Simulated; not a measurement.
# Si2ClK2Re2, PBE: a self-consistent calculation at fixed positions

Program: an electronic-structure code (development build), plane waves with its own PAW datasets. The cell is a known structure type with other elements put in, at an estimated volume. It was generated, and needn't be a real material.

## Input

Lengths are in Å, energies in eV and positions fractional. Keys for the starting density, mixing and convergence are left out.

```yaml
crystal:
  lattice:
    - [2.735795, 4.738533, 0.0]
    - [-2.735795, 4.738533, 0.0]
    - [0.0, 0.0, 7.376441]
  atoms:
    - { symbol: Si, position: [0.0, 0.0, 0.28] }
    - { symbol: Si, position: [0.0, 0.0, 0.72] }
    - { symbol: Cl, position: [0.0, 0.0, 0.5] }
    - { symbol: K, position: [0.3333, 0.3334, 0.5] }
    - { symbol: K, position: [0.6667, 0.6666, 0.5] }
    - { symbol: Re, position: [0.3333, 0.3334, 0.0] }
    - { symbol: Re, position: [0.6667, 0.6666, 0.0] }
kpoints:
  mp_grid: { grid: [4, 4, 3], shift: [0.0, 0.0, 0.5] }
magnetization:
  spin_polarized: false
scf:
  occupations: { method: fermi_dirac }
  lower_state_search: "off"
hamiltonian:
  pseudopotentials: { kind: paw }
  xc: pbe
basis:
  ecutwfc: 420
```

## Result

- Free energy: -27140.6775 eV per cell, -3877.2396 eV per atom (its zero depends on the PAW datasets)
- Energy extrapolated to zero smearing: -27140.5530 eV per cell
- Valence electrons: 63
- k-points at the start of the run: 14
- Spin: not polarised

Electrons near each atom are the smooth valence density's integral over a sphere (radii in Å: Si 1.40, Cl 1.28, K 1.40, Re 1.40). The spheres may overlap, only waves up to 11 Å⁻¹ are summed, and the values aren't ionic charges.

| Atom | Electrons |
|---|---|
| Si 1 | 4.48 |
| Si 2 | 4.48 |
| Cl 3 | 7.44 |
| K 4 | 7.87 |
| K 5 | 7.87 |
| Re 6 | 12.94 |
| Re 7 | 12.94 |

Long-wave Fourier components of the smooth valence density, as its integral over the cell times exp(-iG·r), in electrons:

| h k l | d, Å | Re | Im |
|---|---|---|---|
| 0 0 1 | 7.376 | 3.97 | 0.00 |
| 0 1 0 | 4.739 | -8.29 | 0.00 |
| 1 1 0 | 4.739 | -8.27 | 0.00 |
| 1 0 0 | 4.739 | -8.27 | 0.00 |
| 0 1 1 | 3.987 | -9.70 | 0.00 |
| 0 1 -1 | 3.987 | -9.70 | 0.00 |
| 1 1 1 | 3.987 | -9.69 | 0.00 |
| 1 1 -1 | 3.987 | -9.69 | 0.00 |
| 1 0 1 | 3.987 | -9.69 | 0.00 |
| 1 0 -1 | 3.987 | -9.69 | 0.00 |
| 0 0 2 | 3.688 | 31.7 | 0.00 |
| 0 1 2 | 2.910 | -11.2 | 0.00 |
| 0 1 -2 | 2.910 | -11.2 | 0.00 |
| 1 0 2 | 2.910 | -11.2 | 0.00 |

This state isn't known to be the ground state.
